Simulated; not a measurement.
# Ca2Cd2, r2SCAN: a self-consistent calculation at fixed positions

Program: an electronic-structure code (development build), plane waves with its own PAW datasets. The cell is a known structure type with other elements put in, then strained and with its atoms displaced. It was generated, and needn't be a real material.

## Input

Lengths are in Å, energies in eV and positions fractional. Keys for the starting density, mixing and convergence are left out.

```yaml
crystal:
  lattice:
    - [4.275799, -0.047445, 0.029307]
    - [2.204875, -6.067205, 0.141798]
    - [-0.033611, 0.103296, -4.947765]
  atoms:
    - { symbol: Ca, position: [0.285805, 0.717621, 0.802982] }
    - { symbol: Ca, position: [0.834025, 0.25382, 0.198651] }
    - { symbol: Cd, position: [0.494165, 0.086978, 0.732911] }
    - { symbol: Cd, position: [0.666669, 0.825432, 0.235024] }
kpoints:
  mp_grid: { grid: [5, 3, 4], shift: [0.0, 0.5, 0.5] }
magnetization:
  spin_polarized: false
scf:
  occupations: { method: fermi_dirac }
  lower_state_search: "off"
hamiltonian:
  pseudopotentials: { kind: paw }
  xc: r2scan
basis:
  ecutwfc: 500
```

## Result

- Free energy: -20180.2722 eV per cell, -5045.0681 eV per atom (its zero depends on the PAW datasets)
- Energy extrapolated to zero smearing: -20180.2180 eV per cell
- Valence electrons: 60
- k-points at the start of the run: 30
- Spin: not polarised

Electrons near each atom are the smooth valence density's integral over a sphere (radii in Å: Ca 1.40, Cd 1.40). The spheres may overlap, only waves up to 11 Å⁻¹ are summed, and the values aren't ionic charges.

| Atom | Electrons |
|---|---|
| Ca 1 | 8.39 |
| Ca 2 | 8.33 |
| Cd 3 | 18.81 |
| Cd 4 | 18.81 |

Long-wave Fourier components of the smooth valence density, as the integral over the cell of the density times exp(-iG·r), in electrons:

| h k l | d, Å | Re | Im |
|---|---|---|---|
| 0 1 0 | 6.038 | 21.7 | 6.50 |
| 0 0 1 | 4.944 | 4.70 | -0.03 |
| 1 1 0 | 4.058 | -17.1 | 3.21 |
| 1 0 0 | 4.003 | -21.8 | 12.3 |
| 0 1 -1 | 3.906 | -10.7 | -2.85 |
| 0 1 1 | 3.750 | 8.10 | 7.15 |
| 1 1 -1 | 3.178 | 13.6 | -4.34 |
| 1 0 1 | 3.113 | 23.6 | -9.79 |
| 1 0 -1 | 3.108 | -21.0 | 11.7 |
| 1 1 1 | 3.097 | -6.72 | 0.75 |
| 0 2 0 | 3.019 | -12.4 | -3.02 |
| 1 2 0 | 2.963 | -16.0 | 0.26 |
| 1 -1 0 | 2.899 | -13.5 | 8.68 |
| 0 2 -1 | 2.626 | -26.8 | -11.4 |

This state isn't known to be the ground state.
